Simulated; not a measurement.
# Ge2Fe2Dy, PBE: a self-consistent calculation at fixed positions

Program: an electronic-structure code (development build), plane waves with its own PAW datasets. The cell matches entry 1525172 of the Crystallography Open Database, at 0.995 times its volume per atom.

## Input

Lengths are in Å, energies in eV and positions fractional. Keys for the starting density, mixing and convergence are left out.

```yaml
crystal:
  lattice:
    - [-1.97536578, 1.97536578, 5.21622366]
    - [1.97536578, -1.97536578, 5.21622366]
    - [1.97536578, 1.97536578, -5.21622366]
  atoms:
    - { symbol: Ge, position: [0.38, 0.38, 0.0] }
    - { symbol: Ge, position: [0.62, 0.62, 0.0] }
    - { symbol: Fe, position: [0.75, 0.25, 0.5] }
    - { symbol: Fe, position: [0.25, 0.75, 0.5] }
    - { symbol: Dy, position: [0.0, 0.0, 0.0] }
kpoints:
  mp_grid: { grid: [5, 5, 6], shift: [0.5, 0.5, 0.0] }
magnetization:
  spin_polarized: true
scf:
  occupations: { method: fermi_dirac }
hamiltonian:
  pseudopotentials: { kind: paw }
  xc: pbe
basis:
  ecutwfc: 420
```

## Result

- Free energy: -28158.5365 eV per cell, -5631.7073 eV per atom (its zero depends on the PAW datasets)
- Energy extrapolated to zero smearing: -28158.3922 eV per cell
- Valence electrons: 80
- k-points at the start of the run: 76 (the crystal's symmetry wasn't imposed)
- Spin: collinear
- Total spin moment of the cell: about 7.3 μB

Electrons near each atom are the smooth valence density's integral over a sphere (radii in Å: Ge 1.40, Fe 1.40, Dy 1.40). The spheres may overlap, only waves up to 11 Å⁻¹ are summed, and the values aren't ionic charges. The spin moments are the program's own, from other spheres that don't overlap.

| Atom | Electrons | Spin moment, μB |
|---|---|---|
| Ge 1 | 13.38 | -0.05 |
| Ge 2 | 13.38 | -0.05 |
| Fe 3 | 15.81 | 1.35 |
| Fe 4 | 15.81 | 1.35 |
| Dy 5 | 17.81 | 4.68 |

Long-wave Fourier components of the smooth valence density, as its integral over the cell times exp(-iG·r), in electrons:

| h k l | d, Å | Re | Im |
|---|---|---|---|
| 1 1 -1 | 5.216 | -10.2 | 0.00 |
| 0 1 0 | 3.695 | -1.35 | 0.00 |
| 0 1 -1 | 3.695 | -1.35 | 0.00 |
| 1 0 0 | 3.695 | -1.35 | 0.00 |
| 1 0 -1 | 3.695 | -1.35 | 0.00 |
| 0 0 1 | 2.794 | 8.53 | 0.00 |
| 1 -1 0 | 2.794 | 8.52 | 0.00 |
| 1 2 -1 | 2.610 | 22.6 | 0.00 |
| 1 2 -2 | 2.610 | 22.6 | 0.00 |
| 2 1 -2 | 2.610 | 22.6 | 0.00 |
| 2 1 -1 | 2.610 | 22.6 | 0.00 |
| 2 2 -2 | 2.608 | 14.4 | 0.00 |
| 0 2 -1 | 2.463 | 31.8 | 0.00 |
| 1 1 0 | 2.463 | 31.8 | 0.00 |

This state isn't known to be the ground state. An open f shell has many self-consistent states, and a run often ends in a higher one.
